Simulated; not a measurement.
# Cu2S2, PBE: a self-consistent calculation at fixed positions

Program: an electronic-structure code (development build), plane waves with its own PAW datasets. The cell is a known structure type with other elements put in, at an estimated volume. It was generated, and needn't be a real material.

## Input

Lengths are in Å, energies in eV and positions fractional. Keys for the starting density, mixing and convergence are left out.

```yaml
crystal:
  lattice:
    - [5.09089892, 2.54544946, 2.54544946]
    - [2.54544946, 5.09089892, 2.54544946]
    - [2.54544946, 2.54544946, 5.09089892]
  atoms:
    - { symbol: Cu, position: [0.0, 0.0, 0.0], spin: 1.0 }
    - { symbol: Cu, position: [0.5, 0.5, 0.5], spin: 1.0 }
    - { symbol: S, position: [0.25, 0.25, 0.25] }
    - { symbol: S, position: [0.75, 0.75, 0.75] }
kpoints:
  mp_grid: { grid: [6, 6, 6], shift: [0.0, 0.0, 0.0] }
magnetization:
  spin_polarized: true
scf:
  occupations: { method: fermi_dirac }
hamiltonian:
  pseudopotentials: { kind: paw }
  xc: pbe
basis:
  ecutwfc: 420
```

## Result

- Free energy: -15054.5561 eV per cell, -3763.6390 eV per atom (its zero depends on the PAW datasets)
- Energy extrapolated to zero smearing: -15054.5060 eV per cell
- Valence electrons: 50
- k-points at the start of the run: 32
- Spin: collinear, with every site's spin moment under 0.01 μB

Electrons near each atom are the smooth valence density's integral over a sphere (radii in Å: Cu 1.40, S 1.32). The spheres may overlap, only waves up to 11 Å⁻¹ are summed, and the values aren't ionic charges.

| Atom | Electrons |
|---|---|
| Cu 1 | 18.26 |
| Cu 2 | 18.26 |
| S 3 | 5.25 |
| S 4 | 5.25 |

Long-wave Fourier components of the smooth valence density, as its integral over the cell times exp(-iG·r), in electrons:

| h k l | d, Å | Re | Im |
|---|---|---|---|
| 2 2 2 | 2.939 | 23.7 | 0.00 |
| 0 1 1 | 2.939 | 23.7 | 0.00 |
| 1 0 1 | 2.939 | 23.7 | 0.00 |
| 1 1 0 | 2.939 | 23.7 | 0.00 |
| 1 2 1 | 2.545 | 30.3 | 0.00 |
| 2 1 1 | 2.545 | 30.3 | 0.00 |
| 1 1 2 | 2.545 | 30.3 | 0.00 |
| 3 2 3 | 1.800 | 21.7 | 0.00 |
| 0 1 -1 | 1.800 | 21.7 | 0.00 |
| 1 -1 0 | 1.800 | 21.7 | 0.00 |
| 2 3 3 | 1.800 | 21.7 | 0.00 |
| 3 3 2 | 1.800 | 21.7 | 0.00 |
| 1 0 -1 | 1.800 | 21.7 | 0.00 |
| 3 1 2 | 1.535 | 17.7 | 0.00 |

This state isn't known to be the ground state.
